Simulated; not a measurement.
# FeSnRu2, PBE: a self-consistent calculation at fixed positions

Program: an electronic-structure code (development build), plane waves with its own PAW datasets. The cell matches entry 1523355 of the Crystallography Open Database, at 1.007 times its volume per atom.

## Input

Lengths are in Å, energies in eV and positions fractional. Keys for the starting density, mixing and convergence are left out.

```yaml
crystal:
  lattice:
    - [0.0, 3.108225, 3.108225]
    - [3.108225, 0.0, 3.108225]
    - [3.108225, 3.108225, 0.0]
  atoms:
    - { symbol: Fe, position: [0.0, 0.0, 0.0] }
    - { symbol: Sn, position: [0.5, 0.5, 0.5] }
    - { symbol: Ru, position: [0.25, 0.25, 0.25] }
    - { symbol: Ru, position: [0.75, 0.75, 0.75] }
kpoints:
  mp_grid: { grid: [5, 5, 5], shift: [0.0, 0.0, 0.0] }
magnetization:
  spin_polarized: false
scf:
  occupations: { method: fermi_dirac }
  lower_state_search: "off"
hamiltonian:
  pseudopotentials: { kind: paw }
  xc: pbe
basis:
  ecutwfc: 420
```

## Result

- Free energy: -22261.0736 eV per cell, -5565.2684 eV per atom (its zero depends on the PAW datasets)
- Energy extrapolated to zero smearing: -22260.9407 eV per cell
- Valence electrons: 62
- k-points at the start of the run: 10
- Spin: not polarised

Electrons near each atom are the smooth valence density's integral over a sphere (radii in Å: Fe 1.40, Sn 1.40, Ru 1.40). The spheres may overlap, only waves up to 11 Å⁻¹ are summed, and the values aren't ionic charges.

| Atom | Electrons |
|---|---|
| Fe 1 | 15.69 |
| Sn 2 | 12.65 |
| Ru 3 | 15.18 |
| Ru 4 | 15.18 |

Long-wave Fourier components of the smooth valence density, as its integral over the cell times exp(-iG·r), in electrons:

| h k l | d, Å | Re | Im |
|---|---|---|---|
| 0 0 1 | 3.589 | 3.17 | 0.00 |
| 0 1 0 | 3.589 | 3.17 | 0.00 |
| 1 0 0 | 3.589 | 3.17 | 0.00 |
| 1 1 1 | 3.589 | 3.17 | 0.00 |
| 0 1 1 | 3.108 | 0.14 | 0.00 |
| 1 0 1 | 3.108 | 0.14 | 0.00 |
| 1 1 0 | 3.108 | 0.14 | 0.00 |
| 1 2 1 | 2.198 | 28.4 | 0.00 |
| 2 1 1 | 2.198 | 28.4 | 0.00 |
| 0 1 -1 | 2.198 | 28.4 | 0.00 |
| 1 0 -1 | 2.198 | 28.4 | 0.00 |
| 1 1 2 | 2.198 | 28.4 | 0.00 |
| 1 -1 0 | 2.198 | 28.4 | 0.00 |
| 0 1 2 | 1.874 | 3.08 | 0.00 |

This state isn't known to be the ground state.
